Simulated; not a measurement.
# Cl4Se4Hg6, r2SCAN: a self-consistent calculation at fixed positions

Program: an electronic-structure code (development build), plane waves with its own PAW datasets. The cell is a slab in vacuum. It was generated, and needn't be a real material.

## Input

Lengths are in Å, energies in eV and positions fractional. Keys for the starting density, mixing and convergence are left out.

```yaml
crystal:
  lattice:
    - [7.959173, 0.0, 0.0]
    - [-2.620881, 7.510773, 0.0]
    - [0.0, 0.0, 22.63114444]
  atoms:
    - { symbol: Cl, position: [0.202714, 0.863566, 0.46813354] }
    - { symbol: Cl, position: [0.940244, 0.048198, 0.59202342] }
    - { symbol: Cl, position: [0.47275, 0.620837, 0.58330728] }
    - { symbol: Cl, position: [0.634891, 0.353866, 0.45289293] }
    - { symbol: Se, position: [0.464396, 0.135899, 0.62040003] }
    - { symbol: Se, position: [0.945445, 0.550284, 0.59869067] }
    - { symbol: Se, position: [0.707823, 0.867312, 0.43803905] }
    - { symbol: Se, position: [0.120907, 0.330029, 0.45643048] }
    - { symbol: Hg, position: [0.639071, 0.051627, 0.52771936] }
    - { symbol: Hg, position: [0.223719, 0.12412, 0.37558861] }
    - { symbol: Hg, position: [0.272872, 0.265333, 0.54030217] }
    - { symbol: Hg, position: [0.880089, 0.710903, 0.50980494] }
    - { symbol: Hg, position: [0.2287, 0.823409, 0.62441139] }
    - { symbol: Hg, position: [0.383227, 0.613851, 0.43671815] }
kpoints:
  mp_grid: { grid: [3, 3, 1], shift: [0.0, 0.5, 0.0] }
magnetization:
  spin_polarized: false
scf:
  occupations: { method: methfessel_paxton, width: 0.1968 }
  lower_state_search: "off"
hamiltonian:
  pseudopotentials: { kind: paw }
  xc: r2scan
efield:
  axis: 3
  dipole_correction: true
basis:
  ecutwfc: 500
```

## Result

- Free energy: -109216.9945 eV per cell, -7801.2139 eV per atom (its zero depends on the PAW datasets)
- Energy extrapolated to zero smearing: -109216.9980 eV per cell
- Valence electrons: 212
- k-points at the start of the run: 5
- Spin: not polarised

Electrons near each atom are the smooth valence density's integral over a sphere (radii in Å: Cl 1.28, Se 1.40, Hg 1.40). The spheres may overlap, only waves up to 11 Å⁻¹ are summed, and the values aren't ionic charges.

| Atom | Electrons |
|---|---|
| Cl 1 | 6.18 |
| Cl 2 | 6.15 |
| Cl 3 | 6.13 |
| Cl 4 | 6.14 |
| Se 5 | 14.85 |
| Se 6 | 14.80 |
| Se 7 | 14.87 |
| Se 8 | 14.96 |
| Hg 9 | 18.41 |
| Hg 10 | 18.40 |
| Hg 11 | 18.50 |
| Hg 12 | 18.50 |
| Hg 13 | 18.48 |
| Hg 14 | 18.46 |

Long-wave Fourier components of the smooth valence density, as its integral over the cell times exp(-iG·r), in electrons:

| h k l | d, Å | Re | Im |
|---|---|---|---|
| 0 0 1 | 22.631 | -184 | 15.7 |
| 0 0 2 | 11.316 | 116 | -21.4 |
| 0 0 3 | 7.544 | -38.6 | 13.2 |
| 1 0 0 | 7.515 | -5.58 | -33.9 |
| 0 1 0 | 7.511 | 18.6 | 2.78 |
| 1 0 1 | 7.132 | 2.76 | 23.7 |
| 1 0 -1 | 7.132 | 6.33 | 22.3 |
| 0 1 1 | 7.128 | -19.9 | -1.02 |
| 0 1 -1 | 7.128 | -5.06 | -5.30 |
| 1 -1 0 | 6.487 | 10.4 | -7.65 |
| 1 0 2 | 6.260 | 1.62 | -0.36 |
| 1 0 -2 | 6.260 | -5.41 | 5.39 |
| 0 1 2 | 6.258 | 5.61 | -0.75 |
| 0 1 -2 | 6.258 | -8.42 | 8.24 |

This state isn't known to be the ground state.
